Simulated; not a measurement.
# W2Ti2O8Cu, r2SCAN: a self-consistent calculation at fixed positions

Program: an electronic-structure code (development build), plane waves with its own PAW datasets. The cell is a known structure type with other elements put in, at an estimated volume. It was generated, and needn't be a real material.

## Input

Lengths are in Å, energies in eV and positions fractional. Keys for the starting density, mixing and convergence are left out.

```yaml
crystal:
  lattice:
    - [5.058457, 0.0, 0.0]
    - [-2.481613, 5.21452, 0.0]
    - [0.155496, 2.253555, 5.580725]
  atoms:
    - { symbol: W, position: [0.2643, 0.5337, 0.6649] }
    - { symbol: W, position: [0.7357, 0.4663, 0.3351] }
    - { symbol: Ti, position: [0.027, 0.072, 0.254] }
    - { symbol: Ti, position: [0.973, 0.928, 0.746] }
    - { symbol: O, position: [0.9678, 0.2421, 0.9231] }
    - { symbol: O, position: [0.0322, 0.7579, 0.0769] }
    - { symbol: O, position: [0.5136, 0.7499, 0.81] }
    - { symbol: O, position: [0.4864, 0.2501, 0.19] }
    - { symbol: O, position: [0.5482, 0.7218, 0.3299] }
    - { symbol: O, position: [0.4518, 0.2782, 0.6701] }
    - { symbol: O, position: [0.0437, 0.7276, 0.543] }
    - { symbol: O, position: [0.9563, 0.2724, 0.457] }
    - { symbol: Cu, position: [0.5, 0.0, 0.0] }
kpoints:
  mp_grid: { grid: [4, 4, 3], shift: [0.0, 0.5, 0.5] }
magnetization:
  spin_polarized: false
scf:
  occupations: { method: gaussian, width: 0.0577 }
  lower_state_search: "off"
hamiltonian:
  pseudopotentials: { kind: paw }
  xc: r2scan
basis:
  ecutwfc: 500
```

## Result

- Free energy: -36988.6658 eV per cell, -2845.2820 eV per atom (its zero depends on the PAW datasets)
- Energy extrapolated to zero smearing: -36988.6569 eV per cell
- Valence electrons: 119
- k-points at the start of the run: 24
- Spin: not polarised

Electrons near each atom are the smooth valence density's integral over a sphere (radii in Å: W 1.40, Ti 1.40, O 0.95, Cu 1.40). The spheres may overlap, only waves up to 11 Å⁻¹ are summed, and the values aren't ionic charges.

| Atom | Electrons |
|---|---|
| W 1 | 13.28 |
| W 2 | 13.28 |
| Ti 3 | 11.15 |
| Ti 4 | 11.15 |
| O 5 | 5.83 |
| O 6 | 5.83 |
| O 7 | 5.81 |
| O 8 | 5.81 |
| O 9 | 5.75 |
| O 10 | 5.75 |
| O 11 | 5.82 |
| O 12 | 5.82 |
| Cu 13 | 18.58 |

Long-wave Fourier components of the smooth valence density, as its integral over the cell times exp(-iG·r), in electrons:

| h k l | d, Å | Re | Im |
|---|---|---|---|
| 0 0 1 | 5.581 | 3.39 | 0.00 |
| 0 1 0 | 4.835 | 10.7 | 0.00 |
| 0 1 1 | 4.606 | 18.8 | 0.00 |
| 1 -1 0 | 4.482 | -1.45 | 0.00 |
| 1 0 0 | 4.480 | -0.47 | 0.00 |
| 1 0 1 | 3.882 | -1.02 | 0.00 |
| 1 -1 -1 | 3.787 | -0.49 | 0.00 |
| 1 -1 1 | 3.261 | -26.5 | 0.00 |
| 1 0 -1 | 3.202 | -26.5 | 0.00 |
| 0 1 -1 | 3.121 | 32.2 | 0.00 |
| 0 1 2 | 2.940 | 9.71 | 0.00 |
| 1 1 1 | 2.838 | -32.7 | 0.00 |
| 1 -2 -1 | 2.801 | -32.6 | 0.00 |
| 0 0 2 | 2.790 | -4.55 | 0.00 |

This state isn't known to be the ground state.
